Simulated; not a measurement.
# Y2Os3RuSi4, PBE: a self-consistent calculation at fixed positions

Program: an electronic-structure code (development build), plane waves with its own PAW datasets. The cell is a crystal's, with a point defect. It was generated, and needn't be a real material.

## Input

Lengths are in Å, energies in eV and positions fractional. Keys for the starting density, mixing and convergence are left out.

```yaml
crystal:
  lattice:
    - [-1.918433, 5.948058, 4.380826]
    - [4.240662, 0.019828, 0.146929]
    - [1.95809, 2.160674, -4.591763]
  atoms:
    - { symbol: "Y", position: [0.008019, 0.011336, 0.004277] }
    - { symbol: "Y", position: [0.504812, 0.982824, 0.507957] }
    - { symbol: Os, position: [0.386818, 0.263602, 0.881567] }
    - { symbol: Os, position: [0.875836, 0.231258, 0.37441] }
    - { symbol: Ru, position: [0.123836, 0.772102, 0.615281] }
    - { symbol: Os, position: [0.628391, 0.763173, 0.126231] }
    - { symbol: Si, position: [0.195597, 0.392293, 0.429847] }
    - { symbol: Si, position: [0.688388, 0.368215, 0.944929] }
    - { symbol: Si, position: [0.309391, 0.625545, 0.062895] }
    - { symbol: Si, position: [0.811983, 0.652113, 0.558239] }
kpoints:
  mp_grid: { grid: [3, 5, 4], shift: [0.0, 0.0, 0.0] }
magnetization:
  spin_polarized: false
scf:
  occupations: { method: fermi_dirac }
  lower_state_search: "off"
hamiltonian:
  pseudopotentials: { kind: paw }
  xc: pbe
basis:
  ecutwfc: 420
```

## Result

- Free energy: -50279.0500 eV per cell, -5027.9050 eV per atom (its zero depends on the PAW datasets)
- Energy extrapolated to zero smearing: -50278.9628 eV per cell
- Valence electrons: 102
- k-points at the start of the run: 31
- Spin: not polarised

Electrons near each atom are the smooth valence density's integral over a sphere (radii in Å: Y 1.40, Os 1.40, Ru 1.40, Si 1.40). The spheres may overlap, only waves up to 11 Å⁻¹ are summed, and the values aren't ionic charges.

| Atom | Electrons |
|---|---|
| Y 1 | 8.97 |
| Y 2 | 8.99 |
| Os 3 | 15.27 |
| Os 4 | 15.26 |
| Ru 5 | 15.54 |
| Os 6 | 15.28 |
| Si 7 | 4.16 |
| Si 8 | 4.48 |
| Si 9 | 4.26 |
| Si 10 | 4.31 |

Long-wave Fourier components of the smooth valence density, as its integral over the cell times exp(-iG·r), in electrons:

| h k l | d, Å | Re | Im |
|---|---|---|---|
| 1 0 0 | 7.271 | -0.37 | 0.65 |
| 0 0 1 | 5.019 | -0.36 | -0.99 |
| 1 0 -1 | 4.599 | -34.7 | 1.35 |
| 0 1 0 | 3.955 | 11.3 | 0.96 |
| 1 0 1 | 3.782 | 6.42 | -0.57 |
| 1 -1 -1 | 3.743 | 5.26 | -0.05 |
| 1 -1 0 | 3.722 | 1.71 | 1.31 |
| 0 1 1 | 3.665 | -2.36 | -3.48 |
| 2 0 0 | 3.636 | 9.21 | -1.52 |
| 2 0 -1 | 3.284 | 0.37 | -0.95 |
| 1 1 0 | 3.270 | 2.58 | 1.34 |
| 2 -1 -1 | 3.070 | -0.63 | 0.58 |
| 1 1 1 | 2.944 | -21.7 | 1.55 |
| 2 -1 0 | 2.908 | -21.6 | -0.92 |

This state isn't known to be the ground state.
